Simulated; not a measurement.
# O6Cr2, RPBE with spin-orbit coupling: a self-consistent calculation at fixed positions

Program: an electronic-structure code (development build), plane waves with its own PAW datasets. The cell is strained, with displaced atoms. It was generated, and needn't be a real material.

## Input

Lengths are in Å, energies in eV and positions fractional. Keys for the starting density, mixing and convergence are left out.

```yaml
crystal:
  lattice:
    - [2.35063841, 4.19307857, 0.01206958]
    - [2.36689396, -4.20217614, -0.00343635]
    - [-0.01035303, -0.01040675, -5.64373542]
  atoms:
    - { symbol: O, position: [0.14566573, 0.46172943, 0.75220733] }
    - { symbol: O, position: [0.46760094, 0.15458807, 0.2509628] }
    - { symbol: Cr, position: [0.89946263, 0.10161509, 0.74894422] }
    - { symbol: Cr, position: [0.11770259, 0.90420829, 0.24300147] }
    - { symbol: O, position: [0.89160642, 0.89057105, 0.00166211] }
    - { symbol: O, position: [0.88008016, 0.87863433, 0.49795875] }
    - { symbol: O, position: [0.66153424, 0.20631955, 0.74952211] }
    - { symbol: O, position: [0.19974898, 0.64674463, 0.25166743] }
kpoints:
  mp_grid: { grid: [5, 5, 3], shift: [0.5, 0.0, 0.5] }
magnetization:
  noncollinear: true
  spin_orbit: true
scf:
  occupations: { method: gaussian, width: 0.1703 }
hamiltonian:
  pseudopotentials: { kind: paw_fr }
  xc: rpbe
basis:
  ecutwfc: 420
```

## Result

- Free energy: -10175.3702 eV per cell, -1271.9213 eV per atom (its zero depends on the PAW datasets)
- Energy extrapolated to zero smearing: -10175.3702 eV per cell
- Valence electrons: 64
- k-points at the start of the run: 38
- Spin: spinor wavefunctions, with every site's spin moment under 0.01 μB

Electrons near each atom are the smooth valence density's integral over a sphere (radii in Å: O 0.95, Cr 1.40). The spheres may overlap, only waves up to 11 Å⁻¹ are summed, and the values aren't ionic charges.

| Atom | Electrons |
|---|---|
| O 1 | 5.81 |
| O 2 | 5.88 |
| Cr 3 | 17.57 |
| Cr 4 | 17.60 |
| O 5 | 5.80 |
| O 6 | 5.73 |
| O 7 | 5.90 |
| O 8 | 5.86 |

Long-wave Fourier components of the smooth valence density, as its integral over the cell times exp(-iG·r), in electrons:

| h k l | d, Å | Re | Im |
|---|---|---|---|
| 0 0 1 | 5.644 | 0.40 | -0.11 |
| 1 -1 0 | 4.198 | 2.21 | -0.05 |
| 0 1 0 | 4.120 | 21.4 | 0.25 |
| 1 0 0 | 4.106 | 21.4 | 0.27 |
| 1 -1 -1 | 3.374 | 24.9 | -0.81 |
| 1 -1 1 | 3.362 | -24.6 | 0.02 |
| 0 1 -1 | 3.330 | -16.4 | 3.41 |
| 1 0 -1 | 3.328 | 18.5 | -4.73 |
| 0 1 1 | 3.325 | 17.4 | -3.43 |
| 1 0 1 | 3.312 | -17.3 | 3.53 |
| 0 0 2 | 2.822 | -26.0 | -0.65 |
| 1 -2 0 | 2.411 | 5.69 | -13.3 |
| 2 -1 0 | 2.403 | 4.44 | 13.5 |
| 1 1 0 | 2.359 | 15.3 | 16.6 |

This state isn't known to be the ground state.
